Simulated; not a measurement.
# HoGa2, HSE06: a self-consistent calculation at fixed positions

Program: an electronic-structure code (development build), plane waves with its own PAW datasets. The cell is a known structure type with other elements put in, at an estimated volume. It was generated, and needn't be a real material.

## Input

Lengths are in Å, energies in eV and positions fractional. Keys for the starting density, mixing and convergence are left out.

```yaml
crystal:
  lattice:
    - [4.095297, 0.0, 0.0]
    - [-2.047648, 3.546636, 0.0]
    - [0.0, 0.0, 4.011898]
  atoms:
    - { symbol: Ho, position: [0.0, 0.0, 0.0] }
    - { symbol: Ga, position: [0.3333, 0.6667, 0.5] }
    - { symbol: Ga, position: [0.6666, 0.3333, 0.5] }
kpoints:
  mp_grid: { grid: [3, 3, 3], shift: [0, 0, 0] }
magnetization:
  spin_polarized: false
scf:
  occupations: { method: gaussian, width: 0.1087 }
hamiltonian:
  pseudopotentials: { kind: paw }
  xc: hse06
basis:
  ecutwfc: 420
```

## Result

The hybrid ran on the mesh above. Its free energy and density were then corrected to a 5×5×5 mesh, by adding the change that a PBE run showed between the two meshes.

- Free energy: -18883.3929 eV per cell, -6294.4643 eV per atom (its zero depends on the PAW datasets)
- Valence electrons: 47
- Spin: not polarised

Electrons near each atom are the smooth valence density's integral over a sphere (radii in Å: Ho 1.40, Ga 1.40). The spheres may overlap, only waves up to 11 Å⁻¹ are summed, and the values aren't ionic charges.

| Atom | Electrons |
|---|---|
| Ho 1 | 18.86 |
| Ga 2 | 12.36 |
| Ga 3 | 12.36 |

Long-wave Fourier components of the smooth valence density, as its integral over the cell times exp(-iG·r), in electrons:

| h k l | d, Å | Re | Im |
|---|---|---|---|
| 0 0 1 | 4.012 | -4.95 | 0.00 |
| 0 1 0 | 3.547 | 4.95 | 0.00 |
| 1 0 0 | 3.547 | 4.94 | 0.00 |
| 1 -1 0 | 3.547 | 4.94 | 0.00 |
| 0 1 1 | 2.657 | 20.7 | 0.00 |
| 0 1 -1 | 2.657 | 20.7 | 0.00 |
| 1 0 1 | 2.657 | 20.7 | 0.00 |
| 1 0 -1 | 2.657 | 20.7 | 0.00 |
| 1 -1 1 | 2.657 | 20.7 | 0.00 |
| 1 -1 -1 | 2.657 | 20.7 | 0.00 |
| 1 1 0 | 2.048 | 23.6 | 0.00 |
| 1 -2 0 | 2.048 | 23.6 | 0.00 |
| 2 -1 0 | 2.048 | 23.6 | 0.01 |
| 0 0 2 | 2.006 | 23.1 | 0.00 |

A later search on this cell and these settings reached a lower state, so the state above isn't the ground state.
